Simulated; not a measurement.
# Cl4F12, r2SCAN: a self-consistent calculation at fixed positions

Program: an electronic-structure code (development build), plane waves with its own PAW datasets. The cell is a slab in vacuum. It was generated, and needn't be a real material.

## Input

Lengths are in Å, energies in eV and positions fractional. Keys for the starting density, mixing and convergence are left out.

```yaml
crystal:
  lattice:
    - [8.396864, 0.0, 0.0]
    - [-0.187826, -4.30214, 0.0]
    - [0.0, 0.0, 21.91889365]
  atoms:
    - { symbol: Cl, position: [0.156675, 0.39873, 0.61056151] }
    - { symbol: Cl, position: [0.346401, 0.886413, 0.46934117] }
    - { symbol: Cl, position: [0.655908, 0.139611, 0.61004042] }
    - { symbol: Cl, position: [0.837863, 0.632006, 0.47066243] }
    - { symbol: F, position: [0.0386, 0.11209, 0.60804732] }
    - { symbol: F, position: [0.463339, 0.616468, 0.46808176] }
    - { symbol: F, position: [0.529811, 0.430657, 0.61220671] }
    - { symbol: F, position: [0.957677, 0.904925, 0.47066321] }
    - { symbol: F, position: [0.151688, 0.374054, 0.40466508] }
    - { symbol: F, position: [0.347608, 0.867266, 0.38883314] }
    - { symbol: F, position: [0.653557, 0.152758, 0.52810135] }
    - { symbol: F, position: [0.844415, 0.660597, 0.54659823] }
    - { symbol: F, position: [0.844506, 0.643156, 0.3877933] }
    - { symbol: F, position: [0.65313, 0.144903, 0.40703547] }
    - { symbol: F, position: [0.348096, 0.888981, 0.55105218] }
    - { symbol: F, position: [0.145776, 0.402697, 0.52907393] }
kpoints:
  mp_grid: { grid: [2, 4, 1], shift: [0.5, 0.5, 0.0] }
magnetization:
  spin_polarized: false
scf:
  occupations: { method: methfessel_paxton, width: 0.0155 }
  lower_state_search: "off"
hamiltonian:
  pseudopotentials: { kind: paw }
  xc: r2scan
efield:
  axis: 3
  dipole_correction: true
basis:
  ecutwfc: 500
```

## Result

- Free energy: -14018.2608 eV per cell, -876.1413 eV per atom (its zero depends on the PAW datasets)
- Energy extrapolated to zero smearing: -14018.2604 eV per cell
- Valence electrons: 112
- k-points at the start of the run: 4
- Spin: not polarised

Electrons near each atom are the smooth valence density's integral over a sphere (radii in Å: Cl 1.28, F 0.96). The spheres may overlap, only waves up to 11 Å⁻¹ are summed, and the values aren't ionic charges.

| Atom | Electrons |
|---|---|
| Cl 1 | 6.85 |
| Cl 2 | 7.03 |
| Cl 3 | 6.43 |
| Cl 4 | 7.39 |
| F 5 | 6.79 |
| F 6 | 6.78 |
| F 7 | 6.66 |
| F 8 | 6.84 |
| F 9 | 6.41 |
| F 10 | 6.60 |
| F 11 | 6.58 |
| F 12 | 6.77 |
| F 13 | 6.57 |
| F 14 | 6.42 |
| F 15 | 6.69 |
| F 16 | 6.60 |

Long-wave Fourier components of the smooth valence density, as its integral over the cell times exp(-iG·r), in electrons:

| h k l | d, Å | Re | Im |
|---|---|---|---|
| 0 0 1 | 21.919 | -97.7 | 2.11 |
| 0 0 2 | 10.959 | 61.3 | -2.63 |
| 1 0 0 | 8.389 | -0.41 | 0.43 |
| 1 0 1 | 7.835 | 0.63 | -0.68 |
| 1 0 -1 | 7.835 | -0.15 | -0.40 |
| 0 0 3 | 7.306 | -18.9 | 1.41 |
| 1 0 2 | 6.661 | -0.48 | 0.81 |
| 1 0 -2 | 6.661 | 0.83 | 0.86 |
| 1 0 3 | 5.510 | 0.11 | -0.64 |
| 1 0 -3 | 5.510 | -1.30 | -1.79 |
| 0 0 4 | 5.480 | -12.7 | 0.10 |
| 1 0 4 | 4.588 | 0.25 | 0.28 |
| 1 0 -4 | 4.588 | 1.36 | 2.79 |
| 0 0 5 | 4.384 | 24.0 | -0.07 |

This state isn't known to be the ground state.
